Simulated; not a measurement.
# CaPd2Ge2, r2SCAN: a self-consistent calculation at fixed positions

Program: an electronic-structure code (development build), plane waves with its own PAW datasets. The cell is disordered. It was generated, and needn't be a real material.

## Input

Lengths are in Å, energies in eV and positions fractional. Keys for the starting density, mixing and convergence are left out.

```yaml
crystal:
  lattice:
    - [4.348284, -0.573964, -0.302739]
    - [0.04236, 4.546933, -0.228494]
    - [0.984942, -0.448528, 5.14626]
  atoms:
    - { symbol: Ca, position: [0.801406, 0.981452, 0.589663] }
    - { symbol: Pd, position: [0.426464, 0.443928, 0.849982] }
    - { symbol: Pd, position: [0.930266, 0.689668, 0.065223] }
    - { symbol: Ge, position: [0.466625, 0.991528, 0.096035] }
    - { symbol: Ge, position: [0.274323, 0.423252, 0.386717] }
kpoints:
  mp_grid: { grid: [4, 4, 4], shift: [0.5, 0.5, 0.5] }
magnetization:
  spin_polarized: false
scf:
  occupations: { method: fermi_dirac }
  lower_state_search: "off"
hamiltonian:
  pseudopotentials: { kind: paw }
  xc: r2scan
basis:
  ecutwfc: 500
```

## Result

- Free energy: -24400.6127 eV per cell, -4880.1225 eV per atom (its zero depends on the PAW datasets)
- Energy extrapolated to zero smearing: -24400.5700 eV per cell
- Valence electrons: 74
- k-points at the start of the run: 32
- Spin: not polarised

Electrons near each atom are the smooth valence density's integral over a sphere (radii in Å: Ca 1.40, Pd 1.40, Ge 1.40). The spheres may overlap, only waves up to 11 Å⁻¹ are summed, and the values aren't ionic charges.

| Atom | Electrons |
|---|---|
| Ca 1 | 8.45 |
| Pd 2 | 17.41 |
| Pd 3 | 17.37 |
| Ge 4 | 13.03 |
| Ge 5 | 12.85 |

Long-wave Fourier components of the smooth valence density, as its integral over the cell times exp(-iG·r), in electrons:

| h k l | d, Å | Re | Im |
|---|---|---|---|
| 0 0 1 | 5.178 | 17.4 | -4.25 |
| 0 1 0 | 4.489 | -10.6 | 4.66 |
| 1 0 0 | 4.337 | -10.5 | -7.14 |
| 0 1 -1 | 3.611 | -6.52 | 16.8 |
| 1 0 1 | 3.531 | -9.21 | -3.65 |
| 1 -1 0 | 3.292 | 11.7 | 0.87 |
| 0 1 1 | 3.208 | 4.07 | 7.06 |
| 1 0 -1 | 3.151 | -0.60 | 8.41 |
| 1 -1 1 | 3.028 | -11.0 | -9.37 |
| 1 1 0 | 2.971 | -11.8 | 28.4 |
| 0 0 2 | 2.589 | 10.3 | -1.61 |
| 1 -1 -1 | 2.581 | -2.85 | -29.4 |
| 1 1 1 | 2.577 | -9.97 | 14.4 |
| 1 1 -1 | 2.577 | -6.71 | -17.2 |

This state isn't known to be the ground state.
